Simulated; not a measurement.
# O6Ba2MoZn, r2SCAN: a self-consistent calculation at fixed positions

Program: an electronic-structure code (development build), plane waves with its own PAW datasets. The cell is a known structure type with other elements put in, at an estimated volume. It was generated, and needn't be a real material.

## Input

Lengths are in Å, energies in eV and positions fractional. Keys for the starting density, mixing and convergence are left out.

```yaml
crystal:
  lattice:
    - [0.0, 4.113579, 4.113579]
    - [4.113579, 0.0, 4.113579]
    - [4.113579, 4.113579, 0.0]
  atoms:
    - { symbol: O, position: [0.736, 0.264, 0.264] }
    - { symbol: O, position: [0.264, 0.736, 0.264] }
    - { symbol: O, position: [0.264, 0.736, 0.736] }
    - { symbol: O, position: [0.736, 0.264, 0.736] }
    - { symbol: O, position: [0.264, 0.264, 0.736] }
    - { symbol: O, position: [0.736, 0.736, 0.264] }
    - { symbol: Ba, position: [0.25, 0.25, 0.25] }
    - { symbol: Ba, position: [0.75, 0.75, 0.75] }
    - { symbol: Mo, position: [0.5, 0.5, 0.5] }
    - { symbol: Zn, position: [0.0, 0.0, 0.0] }
kpoints:
  mp_grid: { grid: [4, 4, 4], shift: [0.0, 0.0, 0.0] }
magnetization:
  spin_polarized: false
scf:
  occupations: { method: fermi_dirac }
  lower_state_search: "off"
hamiltonian:
  pseudopotentials: { kind: paw }
  xc: r2scan
basis:
  ecutwfc: 500
```

## Result

- Free energy: -23643.9036 eV per cell, -2364.3904 eV per atom (its zero depends on the PAW datasets)
- Energy extrapolated to zero smearing: -23643.9036 eV per cell
- Valence electrons: 82
- k-points at the start of the run: 8
- Spin: not polarised

Electrons near each atom are the smooth valence density's integral over a sphere (radii in Å: O 0.95, Ba 1.40, Mo 1.40, Zn 1.40). The spheres may overlap, only waves up to 11 Å⁻¹ are summed, and the values aren't ionic charges.

| Atom | Electrons |
|---|---|
| O 1 | 5.72 |
| O 2 | 5.72 |
| O 3 | 5.72 |
| O 4 | 5.72 |
| O 5 | 5.72 |
| O 6 | 5.72 |
| Ba 7 | 7.36 |
| Ba 8 | 7.36 |
| Mo 9 | 13.50 |
| Zn 10 | 11.22 |

Long-wave Fourier components of the smooth valence density, as its integral over the cell times exp(-iG·r), in electrons:

| h k l | d, Å | Re | Im |
|---|---|---|---|
| 0 0 1 | 4.750 | -3.24 | 0.00 |
| 0 1 0 | 4.750 | -3.24 | 0.00 |
| 1 0 0 | 4.750 | -3.24 | 0.00 |
| 1 1 1 | 4.750 | -3.24 | 0.00 |
| 0 1 1 | 4.114 | 19.1 | 0.00 |
| 1 0 1 | 4.114 | 19.1 | 0.00 |
| 1 1 0 | 4.114 | 19.1 | 0.00 |
| 0 1 -1 | 2.909 | 13.3 | 0.00 |
| 1 0 -1 | 2.909 | 13.3 | 0.00 |
| 1 1 2 | 2.909 | 13.3 | 0.00 |
| 1 2 1 | 2.909 | 13.3 | 0.00 |
| 1 -1 0 | 2.909 | 13.3 | 0.00 |
| 2 1 1 | 2.909 | 13.3 | 0.00 |
| 1 1 -1 | 2.481 | 2.26 | 0.00 |

This state isn't known to be the ground state.
